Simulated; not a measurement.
# Ga2Ta6, a composed functional: a self-consistent calculation at fixed positions

Program: an electronic-structure code (development build), plane waves with its own PAW datasets. The cell is a known structure type with other elements put in, at an estimated volume. It was generated, and needn't be a real material.

## Input

Lengths are in Å, energies in eV and positions fractional. Keys for the starting density, mixing and convergence are left out.

```yaml
crystal:
  lattice:
    - [5.119641, 0.0, 0.0]
    - [0.0, 5.119641, 0.0]
    - [0.0, 0.0, 5.119641]
  atoms:
    - { symbol: Ga, position: [0.0, 0.0, 0.0] }
    - { symbol: Ga, position: [0.5, 0.5, 0.5] }
    - { symbol: Ta, position: [0.25, 0.0, 0.5] }
    - { symbol: Ta, position: [0.5, 0.75, 0.0] }
    - { symbol: Ta, position: [0.75, 0.0, 0.5] }
    - { symbol: Ta, position: [0.5, 0.25, 0.0] }
    - { symbol: Ta, position: [0.0, 0.5, 0.75] }
    - { symbol: Ta, position: [0.0, 0.5, 0.25] }
kpoints:
  mp_grid: { grid: [2, 2, 2], shift: [0, 0, 0] }
magnetization:
  spin_polarized: false
scf:
  occupations: { method: gaussian, width: 0.1785 }
hamiltonian:
  pseudopotentials: { kind: paw }
  xc:
    exchange: hjs_pbesol
    correlation: pbesol
    exx: { coeff: 0.305, omega: 0.155 }
basis:
  ecutwfc: 420
```

## Result

The hybrid ran on the mesh above. Its free energy and density were then corrected to a 4×4×4 mesh, by adding the change that a PBEsol run showed between the two meshes.

- Free energy: -66597.6985 eV per cell, -8324.7123 eV per atom (its zero depends on the PAW datasets)
- Valence electrons: 104
- k-points at the start of the run: 4
- Spin: not polarised

Electrons near each atom are the smooth valence density's integral over a sphere (radii in Å: Ga 1.40, Ta 1.40). The spheres may overlap, only waves up to 11 Å⁻¹ are summed, and the values aren't ionic charges.

| Atom | Electrons |
|---|---|
| Ga 1 | 12.49 |
| Ga 2 | 12.49 |
| Ta 3 | 11.36 |
| Ta 4 | 11.36 |
| Ta 5 | 11.36 |
| Ta 6 | 11.36 |
| Ta 7 | 11.36 |
| Ta 8 | 11.36 |

Long-wave Fourier components of the smooth valence density, as its integral over the cell times exp(-iG·r), in electrons:

| h k l | d, Å | Re | Im |
|---|---|---|---|
| 0 1 1 | 3.620 | 4.06 | 0.00 |
| 0 1 -1 | 3.620 | 4.06 | 0.00 |
| 1 0 1 | 3.620 | 4.06 | 0.00 |
| 1 0 -1 | 3.620 | 4.06 | 0.00 |
| 1 1 0 | 3.620 | 4.06 | 0.00 |
| 1 -1 0 | 3.620 | 4.06 | 0.00 |
| 0 0 2 | 2.560 | 27.2 | 0.00 |
| 0 2 0 | 2.560 | 27.2 | 0.00 |
| 2 0 0 | 2.560 | 27.2 | 0.00 |
| 0 1 2 | 2.290 | 17.4 | 0.00 |
| 0 1 -2 | 2.290 | 17.4 | 0.00 |
| 0 2 1 | 2.290 | -17.4 | 0.00 |
| 0 2 -1 | 2.290 | -17.4 | 0.00 |
| 1 0 2 | 2.290 | -17.4 | 0.00 |

This state isn't known to be the ground state.
